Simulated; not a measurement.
# Sm6Ge10, r2SCAN: a self-consistent calculation at fixed positions

Program: an electronic-structure code (development build), plane waves with its own PAW datasets. The cell is strained, with displaced atoms. It was generated, and needn't be a real material.

## Input

Lengths are in Å, energies in eV and positions fractional. Keys for the starting density, mixing and convergence are left out.

```yaml
crystal:
  lattice:
    - [-5.597694, 0.112145, 0.003383]
    - [2.79482, -0.022356, 6.643639]
    - [2.63071, 8.601607, 0.040776]
  atoms:
    - { symbol: Sm, position: [0.00066, 0.003793, 0.004913] }
    - { symbol: Sm, position: [0.238262, 0.491702, 0.506465] }
    - { symbol: Sm, position: [0.578307, 0.515166, 0.160861] }
    - { symbol: Sm, position: [0.938289, 0.509094, 0.839395] }
    - { symbol: Sm, position: [0.339346, 0.015311, 0.665548] }
    - { symbol: Sm, position: [0.677617, 0.003685, 0.342589] }
    - { symbol: Ge, position: [0.443233, 0.889251, 0.994484] }
    - { symbol: Ge, position: [0.700617, 0.39792, 0.49937] }
    - { symbol: Ge, position: [0.933897, 0.321887, 0.134497] }
    - { symbol: Ge, position: [0.38237, 0.30816, 0.863938] }
    - { symbol: Ge, position: [0.775985, 0.816429, 0.634659] }
    - { symbol: Ge, position: [0.045144, 0.814285, 0.36301] }
    - { symbol: Ge, position: [0.188042, 0.673557, 0.178886] }
    - { symbol: Ge, position: [0.501481, 0.678386, 0.822466] }
    - { symbol: Ge, position: [0.899557, 0.169862, 0.668097] }
    - { symbol: Ge, position: [0.258166, 0.171424, 0.323174] }
kpoints:
  mp_grid: { grid: [4, 3, 2], shift: [0.0, 0.0, 0.5] }
magnetization:
  spin_polarized: false
scf:
  occupations: { method: fermi_dirac }
  lower_state_search: standard
hamiltonian:
  pseudopotentials: { kind: paw }
  xc: r2scan
basis:
  ecutwfc: 500
```

## Result

- Free energy: -92557.9277 eV per cell, -5784.8705 eV per atom (its zero depends on the PAW datasets)
- Energy extrapolated to zero smearing: -92557.4616 eV per cell
- Valence electrons: 236
- k-points at the start of the run: 12
- Spin: not polarised

Electrons near each atom are the smooth valence density's integral over a sphere (radii in Å: Sm 1.40, Ge 1.40). The spheres may overlap, only waves up to 11 Å⁻¹ are summed, and the values aren't ionic charges.

| Atom | Electrons |
|---|---|
| Sm 1 | 13.81 |
| Sm 2 | 13.81 |
| Sm 3 | 13.80 |
| Sm 4 | 13.80 |
| Sm 5 | 13.83 |
| Sm 6 | 13.81 |
| Ge 7 | 13.21 |
| Ge 8 | 13.17 |
| Ge 9 | 13.21 |
| Ge 10 | 13.16 |
| Ge 11 | 13.24 |
| Ge 12 | 13.24 |
| Ge 13 | 13.35 |
| Ge 14 | 13.32 |
| Ge 15 | 13.35 |
| Ge 16 | 13.31 |

Long-wave Fourier components of the smooth valence density, as its integral over the cell times exp(-iG·r), in electrons:

| h k l | d, Å | Re | Im |
|---|---|---|---|
| 0 0 1 | 8.652 | -0.66 | 0.51 |
| 0 1 0 | 6.645 | 0.42 | 0.33 |
| 0 1 1 | 5.296 | -4.32 | 8.04 |
| 0 1 -1 | 5.245 | -6.42 | 6.51 |
| 1 0 0 | 4.998 | 4.15 | -4.61 |
| 1 -1 0 | 4.984 | 2.64 | 6.06 |
| 1 -1 -1 | 4.897 | 4.43 | -0.76 |
| 1 0 -1 | 4.889 | 3.98 | 1.81 |
| 0 0 2 | 4.326 | -7.41 | -0.90 |
| 1 0 1 | 3.924 | -14.1 | -20.4 |
| 1 -1 1 | 3.907 | -11.5 | 15.2 |
| 1 -1 -2 | 3.783 | -18.8 | -9.49 |
| 1 0 -2 | 3.770 | -15.1 | 14.7 |
| 0 1 2 | 3.642 | -1.61 | -0.23 |

This state isn't known to be the ground state.
